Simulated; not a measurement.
# Tl6Y6Mg6, a composed functional: a self-consistent calculation at fixed positions

Program: an electronic-structure code (development build), plane waves with its own PAW datasets. The cell is a crystal's, with a point defect. It was generated, and needn't be a real material.

## Input

Lengths are in Å, energies in eV and positions fractional. Keys for the starting density, mixing and convergence are left out.

```yaml
crystal:
  lattice:
    - [3.721675, 6.970468, 0.000144]
    - [-3.743348, 6.983083, 4.54587]
    - [3.628233, -6.916418, 4.357708]
  atoms:
    - { symbol: Tl, position: [0.310316, 0.43845, 0.083747] }
    - { symbol: Tl, position: [0.310653, 0.937658, 0.592723] }
    - { symbol: Tl, position: [0.657952, 0.098115, 0.425304] }
    - { symbol: Tl, position: [0.650254, 0.556266, 0.88033] }
    - { symbol: "Y", position: [0.543844, 0.722156, 0.256033] }
    - { symbol: "Y", position: [0.53381, 0.222935, 0.742695] }
    - { symbol: "Y", position: [0.432898, 0.985215, 0.017011] }
    - { symbol: "Y", position: [0.424303, 0.485877, 0.501415] }
    - { symbol: Tl, position: [0.005538, 0.782009, 0.222398] }
    - { symbol: "Y", position: [0.009654, 0.28712, 0.704882] }
    - { symbol: "Y", position: [0.985604, 0.000683, 0.998752] }
    - { symbol: Tl, position: [0.003428, 0.513396, 0.513089] }
    - { symbol: Mg, position: [0.240719, 0.123268, 0.38643] }
    - { symbol: Mg, position: [0.21803, 0.635488, 0.882521] }
    - { symbol: Mg, position: [0.705751, 0.307861, 0.287992] }
    - { symbol: Mg, position: [0.761988, 0.78318, 0.780305] }
    - { symbol: Mg, position: [0.972209, 0.370256, 0.11995] }
    - { symbol: Mg, position: [0.975225, 0.886074, 0.622593] }
kpoints:
  mp_grid: { grid: [3, 3, 3], shift: [0.0, 0.0, 0.5] }
magnetization:
  spin_polarized: false
scf:
  occupations: { method: gaussian, width: 0.2255 }
  lower_state_search: "off"
hamiltonian:
  pseudopotentials: { kind: paw }
  xc: { exchange: { rpbe: 0.59, rpw86: 0.41 }, correlation: vwn5 }
basis:
  ecutwfc: 420
```

## Result

- Free energy: -104626.2104 eV per cell, -5812.5672 eV per atom (its zero depends on the PAW datasets)
- Energy extrapolated to zero smearing: -104626.0238 eV per cell
- Valence electrons: 204
- k-points at the start of the run: 14
- Spin: not polarised

Electrons near each atom are the smooth valence density's integral over a sphere (radii in Å: Tl 1.40, Y 1.40, Mg 1.40). The spheres may overlap, only waves up to 11 Å⁻¹ are summed, and the values aren't ionic charges.

| Atom | Electrons |
|---|---|
| Tl 1 | 11.54 |
| Tl 2 | 11.53 |
| Tl 3 | 11.61 |
| Tl 4 | 11.57 |
| Y 5 | 8.84 |
| Y 6 | 8.94 |
| Y 7 | 8.84 |
| Y 8 | 8.94 |
| Tl 9 | 11.33 |
| Y 10 | 8.88 |
| Y 11 | 9.10 |
| Tl 12 | 11.51 |
| Mg 13 | 9.07 |
| Mg 14 | 9.12 |
| Mg 15 | 9.01 |
| Mg 16 | 9.01 |
| Mg 17 | 8.94 |
| Mg 18 | 8.99 |

Long-wave Fourier components of the smooth valence density, as the integral over the cell of the density times exp(-iG·r), in electrons:

| h k l | d, Å | Re | Im |
|---|---|---|---|
| 0 1 0 | 7.455 | -3.57 | 0.65 |
| 0 0 1 | 7.254 | -5.44 | 1.45 |
| 1 1 -1 | 6.960 | 2.49 | 0.33 |
| 1 0 0 | 6.553 | 3.91 | -3.42 |
| 0 1 -1 | 6.522 | -4.61 | 8.65 |
| 1 0 -1 | 5.906 | 1.58 | -2.07 |
| 1 1 0 | 5.897 | 1.38 | 6.37 |
| 1 2 -1 | 4.536 | -4.63 | 0.11 |
| 0 1 1 | 4.450 | -21.0 | 11.9 |
| 1 1 -2 | 4.448 | -1.24 | -2.53 |
| 1 -1 0 | 4.311 | -1.51 | -8.27 |
| 1 0 1 | 4.229 | -1.11 | 0.69 |
| 0 2 -1 | 3.953 | -3.14 | -0.21 |
| 2 1 -1 | 3.942 | 25.2 | -2.62 |

This state isn't known to be the ground state.
